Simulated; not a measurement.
# Co2Sn2, PBEsol with spin-orbit coupling: a self-consistent calculation at fixed positions

Program: an electronic-structure code (development build), plane waves with its own PAW datasets. The cell is a known structure type with other elements put in, at an estimated volume. It was generated, and needn't be a real material.

## Input

Lengths are in Å, energies in eV and positions fractional. Keys for the starting density, mixing and convergence are left out.

```yaml
crystal:
  lattice:
    - [2.1396114, 3.70591466, 0.0]
    - [-2.1396114, 3.70591466, 0.0]
    - [0.0, 0.0, 5.47720782]
  atoms:
    - { symbol: Co, position: [0.0, 0.0, 0.0], spin: 3, spin_axis: [0.5, 0.86603, 0.0] }
    - { symbol: Co, position: [0.0, 0.0, 0.5], spin: 3, spin_axis: [0.5, 0.86603, 0.0] }
    - { symbol: Sn, position: [0.33333, 0.33334, 0.25] }
    - { symbol: Sn, position: [0.66666, 0.66667, 0.75] }
kpoints:
  mp_grid: { grid: [5, 5, 4], shift: [0.0, 0.0, 0.0] }
magnetization:
  noncollinear: true
  spin_orbit: true
scf:
  occupations: { method: fermi_dirac }
hamiltonian:
  pseudopotentials: { kind: paw_fr }
  xc: pbesol
basis:
  ecutwfc: 420
```

## Result

- Free energy: -22088.9288 eV per cell, -5522.2322 eV per atom (its zero depends on the PAW datasets)
- Energy extrapolated to zero smearing: -22088.8422 eV per cell
- Valence electrons: 62
- k-points at the start of the run: 51
- Spin: spinor wavefunctions
- Total spin moment of the cell: about (1.0, 1.8, 0.0) μB

Electrons near each atom are the smooth valence density's integral over a sphere (radii in Å: Co 1.39, Sn 1.40). The spheres may overlap, only waves up to 11 Å⁻¹ are summed, and the values aren't ionic charges. The spin moments are the program's own, under a smooth weight round each atom that overlaps its neighbours', so an atom can show some of a neighbour's spin and they needn't add up to the total.

| Atom | Electrons | Spin moment (x, y, z), μB |
|---|---|---|
| Co 1 | 16.32 | 0.56, 0.96, 0.00 |
| Co 2 | 16.32 | 0.56, 0.96, 0.00 |
| Sn 3 | 12.14 | -0.02, -0.03, 0.00 |
| Sn 4 | 12.14 | -0.02, -0.03, 0.00 |

Long-wave Fourier components of the smooth valence density, as its integral over the cell times exp(-iG·r), in electrons:

| h k l | d, Å | Re | Im |
|---|---|---|---|
| 0 1 0 | 3.706 | 18.1 | 0.00 |
| 1 0 0 | 3.706 | 18.1 | 0.00 |
| 1 1 0 | 3.706 | 18.1 | 0.00 |
| 0 1 1 | 3.069 | -14.3 | 0.00 |
| 0 1 -1 | 3.069 | 14.3 | 0.00 |
| 1 0 1 | 3.069 | -14.3 | 0.00 |
| 1 0 -1 | 3.069 | 14.3 | 0.00 |
| 1 1 1 | 3.069 | 14.3 | 0.00 |
| 1 1 -1 | 3.069 | -14.3 | 0.00 |
| 0 0 2 | 2.739 | 8.85 | 0.00 |
| 0 1 2 | 2.203 | 26.5 | 0.00 |
| 0 1 -2 | 2.203 | 26.5 | 0.00 |
| 1 0 2 | 2.203 | 26.5 | 0.00 |
| 1 0 -2 | 2.203 | 26.5 | 0.00 |

This state isn't known to be the ground state.
